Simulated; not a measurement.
# Fe4Si2O8, PBE: a self-consistent calculation at fixed positions

Program: an electronic-structure code (development build), plane waves with its own PAW datasets. The cell matches entry 9005824 of the Crystallography Open Database, at 0.972 times its volume per atom.

## Input

Lengths are in Å, energies in eV and positions fractional. Keys for the starting density, mixing and convergence are left out.

```yaml
crystal:
  lattice:
    - [0.0, 4.09321295, 4.09321295]
    - [4.09321295, 0.0, 4.09321295]
    - [4.09321295, 4.09321295, 0.0]
  atoms:
    - { symbol: Fe, position: [0.625, 0.625, 0.625] }
    - { symbol: Fe, position: [0.125, 0.625, 0.625] }
    - { symbol: Fe, position: [0.625, 0.625, 0.125] }
    - { symbol: Fe, position: [0.625, 0.125, 0.625] }
    - { symbol: Si, position: [0.0, 0.0, 0.0] }
    - { symbol: Si, position: [0.25, 0.25, 0.25] }
    - { symbol: O, position: [0.3658, 0.3658, 0.3658] }
    - { symbol: O, position: [0.3474, 0.8842, 0.8842] }
    - { symbol: O, position: [0.3658, 0.3658, 0.9026] }
    - { symbol: O, position: [0.8842, 0.3474, 0.8842] }
    - { symbol: O, position: [0.9026, 0.3658, 0.3658] }
    - { symbol: O, position: [0.8842, 0.8842, 0.8842] }
    - { symbol: O, position: [0.3658, 0.9026, 0.3658] }
    - { symbol: O, position: [0.8842, 0.8842, 0.3474] }
kpoints:
  mp_grid: { grid: [4, 4, 4], shift: [0.0, 0.0, 0.0] }
magnetization:
  spin_polarized: true
scf:
  occupations: { method: fermi_dirac, width: 0.0133 }
hamiltonian:
  pseudopotentials: { kind: paw }
  xc: pbe
basis:
  ecutwfc: 420
```

## Result

- Free energy: -23736.6824 eV per cell, -1695.4773 eV per atom (its zero depends on the PAW datasets)
- Energy extrapolated to zero smearing: -23736.6796 eV per cell
- Valence electrons: 120
- k-points at the start of the run: 8
- Spin: collinear
- Total spin moment of the cell: about 16.0 μB

Electrons near each atom are the smooth valence density's integral over a sphere (radii in Å: Fe 1.40, Si 1.40, O 0.95). The spheres may overlap, only waves up to 11 Å⁻¹ are summed, and the values aren't ionic charges. The spin moments are the program's own, from other spheres that don't overlap.

| Atom | Electrons | Spin moment, μB |
|---|---|---|
| Fe 1 | 15.55 | 3.42 |
| Fe 2 | 15.55 | 3.42 |
| Fe 3 | 15.55 | 3.42 |
| Fe 4 | 15.55 | 3.42 |
| Si 5 | 7.00 | 0.01 |
| Si 6 | 7.00 | 0.01 |
| O 7 | 5.85 | 0.14 |
| O 8 | 5.85 | 0.14 |
| O 9 | 5.85 | 0.14 |
| O 10 | 5.85 | 0.14 |
| O 11 | 5.85 | 0.14 |
| O 12 | 5.85 | 0.14 |
| O 13 | 5.85 | 0.14 |
| O 14 | 5.85 | 0.14 |

Long-wave Fourier components of the smooth valence density, as its integral over the cell times exp(-iG·r), in electrons:

| h k l | d, Å | Re | Im |
|---|---|---|---|
| 0 0 1 | 4.726 | -14.4 | 14.4 |
| 0 1 0 | 4.726 | -14.4 | 14.4 |
| 1 0 0 | 4.726 | -14.4 | 14.4 |
| 1 1 1 | 4.726 | -14.4 | -14.4 |
| 0 1 -1 | 2.894 | 2.10 | 0.00 |
| 1 0 -1 | 2.894 | 2.10 | 0.00 |
| 1 1 2 | 2.894 | 2.10 | 0.00 |
| 1 2 1 | 2.894 | 2.10 | 0.00 |
| 1 -1 0 | 2.894 | 2.10 | 0.00 |
| 2 1 1 | 2.894 | 2.10 | 0.00 |
| 0 1 2 | 2.468 | 15.3 | 15.3 |
| 0 2 1 | 2.468 | 15.3 | 15.3 |
| 1 0 2 | 2.468 | 15.3 | 15.3 |
| 1 1 -1 | 2.468 | 15.3 | -15.3 |

This state isn't known to be the ground state.
